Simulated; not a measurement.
# Mn2Sb2S3Br2, r2SCAN: a self-consistent calculation at fixed positions

Program: an electronic-structure code (development build), plane waves with its own PAW datasets. The cell is a crystal's, with a point defect. It was generated, and needn't be a real material.

## Input

Lengths are in Å, energies in eV and positions fractional. Keys for the starting density, mixing and convergence are left out.

```yaml
crystal:
  lattice:
    - [0.021696, 3.637077, -0.058155]
    - [6.124416, -1.782851, 0.012174]
    - [0.187593, 0.145669, -9.330618]
  atoms:
    - { symbol: Mn, position: [0.013832, 0.008755, 0.500732] }
    - { symbol: Sb, position: [0.303426, 0.589033, 0.802161] }
    - { symbol: Sb, position: [0.728519, 0.408533, 0.190705] }
    - { symbol: S, position: [0.925186, 0.835332, 0.762826] }
    - { symbol: S, position: [0.046267, 0.135317, 0.255555] }
    - { symbol: Br, position: [0.352373, 0.727051, 0.427955] }
    - { symbol: Br, position: [0.623956, 0.263757, 0.561107] }
    - { symbol: S, position: [0.349049, 0.716961, 0.054414] }
    - { symbol: Mn, position: [0.986379, 0.01438, 0.011077] }
kpoints:
  mp_grid: { grid: [5, 3, 2], shift: [0.0, 0.5, 0.0] }
magnetization:
  spin_polarized: false
scf:
  occupations: { method: fermi_dirac, width: 0.0365 }
  lower_state_search: "off"
hamiltonian:
  pseudopotentials: { kind: paw }
  xc: r2scan
basis:
  ecutwfc: 500
```

## Result

- Free energy: -29107.6903 eV per cell, -3234.1878 eV per atom (its zero depends on the PAW datasets)
- Energy extrapolated to zero smearing: -29107.6500 eV per cell
- Valence electrons: 92
- k-points at the start of the run: 16
- Spin: not polarised

Electrons near each atom are the smooth valence density's integral over a sphere (radii in Å: Mn 1.40, Sb 1.40, S 1.32, Br 1.40). The spheres may overlap, only waves up to 11 Å⁻¹ are summed, and the values aren't ionic charges.

| Atom | Electrons |
|---|---|
| Mn 1 | 14.33 |
| Sb 2 | 13.12 |
| Sb 3 | 12.98 |
| S 4 | 5.48 |
| S 5 | 5.43 |
| Br 6 | 6.11 |
| Br 7 | 6.16 |
| S 8 | 5.32 |
| Mn 9 | 14.04 |

Long-wave Fourier components of the smooth valence density, as its integral over the cell times exp(-iG·r), in electrons:

| h k l | d, Å | Re | Im |
|---|---|---|---|
| 0 0 1 | 9.327 | 3.27 | -3.06 |
| 0 1 0 | 6.133 | 8.81 | 3.11 |
| 0 1 1 | 5.178 | -20.5 | 2.73 |
| 0 1 -1 | 5.072 | 6.97 | 5.24 |
| 0 0 2 | 4.663 | 8.90 | -3.97 |
| 0 1 2 | 3.753 | 19.8 | -0.37 |
| 0 1 -2 | 3.672 | 41.9 | 0.60 |
| 1 0 0 | 3.496 | 17.2 | -1.92 |
| 1 -1 0 | 3.475 | 14.4 | 4.37 |
| 1 0 1 | 3.314 | 13.2 | -1.55 |
| 1 -1 1 | 3.282 | -10.7 | 6.15 |
| 1 0 -1 | 3.235 | -11.2 | 2.69 |
| 1 -1 -1 | 3.232 | 10.5 | 2.28 |
| 0 0 3 | 3.109 | -16.7 | -5.74 |

This state isn't known to be the ground state.
